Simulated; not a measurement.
# Cl4Y2, a composed functional: a self-consistent calculation at fixed positions

Program: an electronic-structure code (development build), plane waves with its own PAW datasets. The cell is a known structure type with other elements put in, at an estimated volume. It was generated, and needn't be a real material.

## Input

Lengths are in Å, energies in eV and positions fractional. Keys for the starting density, mixing and convergence are left out.

```yaml
crystal:
  lattice:
    - [0.0, 0.0, 5.809719]
    - [5.874185, 0.0, 0.0]
    - [2.937093, 5.450155, -2.90486]
  atoms:
    - { symbol: Cl, position: [0.11171, 0.09529, 0.22342] }
    - { symbol: Cl, position: [0.88829, 0.90471, 0.77658] }
    - { symbol: Cl, position: [0.38829, 0.31871, 0.77658] }
    - { symbol: Cl, position: [0.61171, 0.68129, 0.22342] }
    - { symbol: "Y", position: [0.25, 0.0, 0.0] }
    - { symbol: "Y", position: [0.75, 0.0, 0.0] }
kpoints:
  mp_grid: { grid: [2, 2, 2], shift: [0, 0, 0] }
magnetization:
  spin_polarized: false
scf:
  occupations: { method: fermi_dirac }
hamiltonian:
  pseudopotentials: { kind: paw }
  xc: { preset: r2scan0, exx: 0.377 }
basis:
  ecutwfc: 500
```

## Result

The hybrid ran on the mesh above. Its free energy and density were then corrected to a 4×4×4 mesh, by adding the change that an r2SCAN run showed between the two meshes.

- Free energy: -12055.8659 eV per cell, -2009.3110 eV per atom (its zero depends on the PAW datasets)
- Valence electrons: 50
- k-points at the start of the run: 5
- Spin: not polarised

Electrons near each atom are the smooth valence density's integral over a sphere (radii in Å: Cl 1.28, Y 1.40). The spheres may overlap, only waves up to 11 Å⁻¹ are summed, and the values aren't ionic charges.

| Atom | Electrons |
|---|---|
| Cl 1 | 6.57 |
| Cl 2 | 6.57 |
| Cl 3 | 6.57 |
| Cl 4 | 6.57 |
| Y 5 | 9.89 |
| Y 6 | 9.89 |

Long-wave Fourier components of the smooth valence density, as its integral over the cell times exp(-iG·r), in electrons:

| h k l | d, Å | Re | Im |
|---|---|---|---|
| 0 0 1 | 5.450 | 20.7 | 0.00 |
| 0 1 0 | 5.171 | 21.0 | 0.00 |
| 0 1 1 | 5.171 | 21.0 | 0.00 |
| 1 1 1 | 3.292 | -15.3 | 0.00 |
| 1 1 -1 | 3.292 | 15.3 | 0.00 |
| 1 -1 0 | 3.292 | 15.3 | 0.00 |
| 1 -1 -2 | 3.292 | -15.3 | 0.00 |
| 0 1 2 | 3.090 | 9.31 | 0.00 |
| 0 1 -1 | 3.090 | 9.31 | 0.00 |
| 0 2 1 | 2.937 | -0.97 | 0.00 |
| 2 0 -1 | 2.905 | 3.35 | 0.00 |
| 0 0 2 | 2.725 | -1.64 | 0.00 |
| 0 2 0 | 2.586 | 7.45 | 0.00 |
| 0 2 2 | 2.586 | 7.45 | 0.00 |

This state isn't known to be the ground state.
